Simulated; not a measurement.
# O4ClBi2Dy, a composed functional: a self-consistent calculation at fixed positions

Program: an electronic-structure code (development build), plane waves with its own PAW datasets. The cell matches entry 1526497 of the Crystallography Open Database, at 0.975 times its volume per atom.

## Input

Lengths are in Å, energies in eV and positions fractional. Keys for the starting density, mixing and convergence are left out.

```yaml
crystal:
  lattice:
    - [3.823337, 0.0, 0.0]
    - [0.0, 3.823337, 0.0]
    - [0.0, 0.0, 8.819043]
  atoms:
    - { symbol: O, position: [0.5, 0.0, 0.842] }
    - { symbol: O, position: [0.0, 0.5, 0.842] }
    - { symbol: O, position: [0.5, 0.0, 0.158] }
    - { symbol: O, position: [0.0, 0.5, 0.158] }
    - { symbol: Cl, position: [0.0, 0.0, 0.5] }
    - { symbol: Bi, position: [0.5, 0.5, 0.7187] }
    - { symbol: Bi, position: [0.5, 0.5, 0.2813] }
    - { symbol: Dy, position: [0.0, 0.0, 0.0] }
kpoints:
  mp_grid: { grid: [5, 5, 2], shift: [0.5, 0.5, 0.0] }
magnetization:
  spin_polarized: false
scf:
  occupations: { method: fermi_dirac, width: 0.0406 }
  lower_state_search: "off"
hamiltonian:
  pseudopotentials: { kind: paw }
  xc: { exchange: { rpw86: 0.73, rpbe: 0.27 }, correlation: pbe }
basis:
  ecutwfc: 420
```

## Result

- Free energy: -38963.9920 eV per cell, -4870.4990 eV per atom (its zero depends on the PAW datasets)
- Energy extrapolated to zero smearing: -38963.9267 eV per cell
- Valence electrons: 81
- k-points at the start of the run: 12
- Spin: not polarised

Electrons near each atom are the smooth valence density's integral over a sphere (radii in Å: O 0.95, Cl 1.28, Bi 1.40, Dy 1.40). The spheres may overlap, only waves up to 11 Å⁻¹ are summed, and the values aren't ionic charges.

| Atom | Electrons |
|---|---|
| O 1 | 5.73 |
| O 2 | 5.73 |
| O 3 | 5.73 |
| O 4 | 5.73 |
| Cl 5 | 6.22 |
| Bi 6 | 12.80 |
| Bi 7 | 12.80 |
| Dy 8 | 17.96 |

Long-wave Fourier components of the smooth valence density, as its integral over the cell times exp(-iG·r), in electrons:

| h k l | d, Å | Re | Im |
|---|---|---|---|
| 0 0 1 | 8.819 | 19.6 | 0.00 |
| 0 0 2 | 4.410 | -7.43 | 0.00 |
| 0 1 0 | 3.823 | 0.03 | 0.00 |
| 1 0 0 | 3.823 | 0.03 | 0.00 |
| 0 1 1 | 3.508 | 13.4 | 0.00 |
| 0 1 -1 | 3.508 | 13.4 | 0.00 |
| 1 0 1 | 3.508 | 13.4 | 0.00 |
| 1 0 -1 | 3.508 | 13.4 | 0.00 |
| 0 0 3 | 2.940 | -0.04 | 0.00 |
| 0 1 2 | 2.889 | 29.5 | 0.00 |
| 0 1 -2 | 2.889 | 29.5 | 0.00 |
| 1 0 2 | 2.889 | 29.5 | 0.00 |
| 1 0 -2 | 2.889 | 29.5 | 0.00 |
| 1 1 0 | 2.704 | 11.8 | 0.00 |

A later search on this cell and these settings reached a state 1.6 meV per atom lower, so the state above isn't the ground state.
